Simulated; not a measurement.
# SrBr2, PBE: a self-consistent calculation at fixed positions

Program: an electronic-structure code (development build), plane waves with its own PAW datasets. The cell is a known structure type with other elements put in, at an estimated volume. It was generated, and needn't be a real material.

## Input

Lengths are in Å, energies in eV and positions fractional. Keys for the starting density, mixing and convergence are left out.

```yaml
crystal:
  lattice:
    - [0.0, 3.660011, 3.660011]
    - [3.660011, 0.0, 3.660011]
    - [3.660011, 3.660011, 0.0]
  atoms:
    - { symbol: Sr, position: [0.0, 0.0, 0.0] }
    - { symbol: Br, position: [0.25, 0.25, 0.25] }
    - { symbol: Br, position: [0.75, 0.75, 0.75] }
kpoints:
  mp_grid: { grid: [4, 4, 4], shift: [0.0, 0.0, 0.0] }
magnetization:
  spin_polarized: false
scf:
  occupations: { method: fermi_dirac }
  lower_state_search: "off"
hamiltonian:
  pseudopotentials: { kind: paw }
  xc: pbe
basis:
  ecutwfc: 420
```

## Result

- Free energy: -9116.9706 eV per cell, -3038.9902 eV per atom (its zero depends on the PAW datasets)
- Energy extrapolated to zero smearing: -9116.9706 eV per cell
- Valence electrons: 24
- k-points at the start of the run: 8
- Spin: not polarised

Electrons near each atom are the smooth valence density's integral over a sphere (radii in Å: Sr 1.40, Br 1.40). The spheres may overlap, only waves up to 11 Å⁻¹ are summed, and the values aren't ionic charges.

| Atom | Electrons |
|---|---|
| Sr 1 | 7.96 |
| Br 2 | 6.14 |
| Br 3 | 6.14 |

Long-wave Fourier components of the smooth valence density, as the integral over the cell of the density times exp(-iG·r), in electrons:

| h k l | d, Å | Re | Im |
|---|---|---|---|
| 0 1 0 | 4.226 | 6.32 | 0.00 |
| 1 0 0 | 4.226 | 6.32 | 0.00 |
| 1 1 1 | 4.226 | 6.32 | 0.00 |
| 0 0 1 | 4.226 | 6.32 | 0.00 |
| 0 1 1 | 3.660 | -2.25 | 0.00 |
| 1 0 1 | 3.660 | -2.25 | 0.00 |
| 1 1 0 | 3.660 | -2.25 | 0.00 |
| 0 1 -1 | 2.588 | 7.97 | 0.00 |
| 1 0 -1 | 2.588 | 7.97 | 0.00 |
| 1 1 2 | 2.588 | 7.97 | 0.00 |
| 1 2 1 | 2.588 | 7.97 | 0.00 |
| 1 -1 0 | 2.588 | 7.97 | 0.00 |
| 2 1 1 | 2.588 | 7.97 | 0.00 |
| 0 2 1 | 2.207 | 2.88 | 0.00 |

This state isn't known to be the ground state.
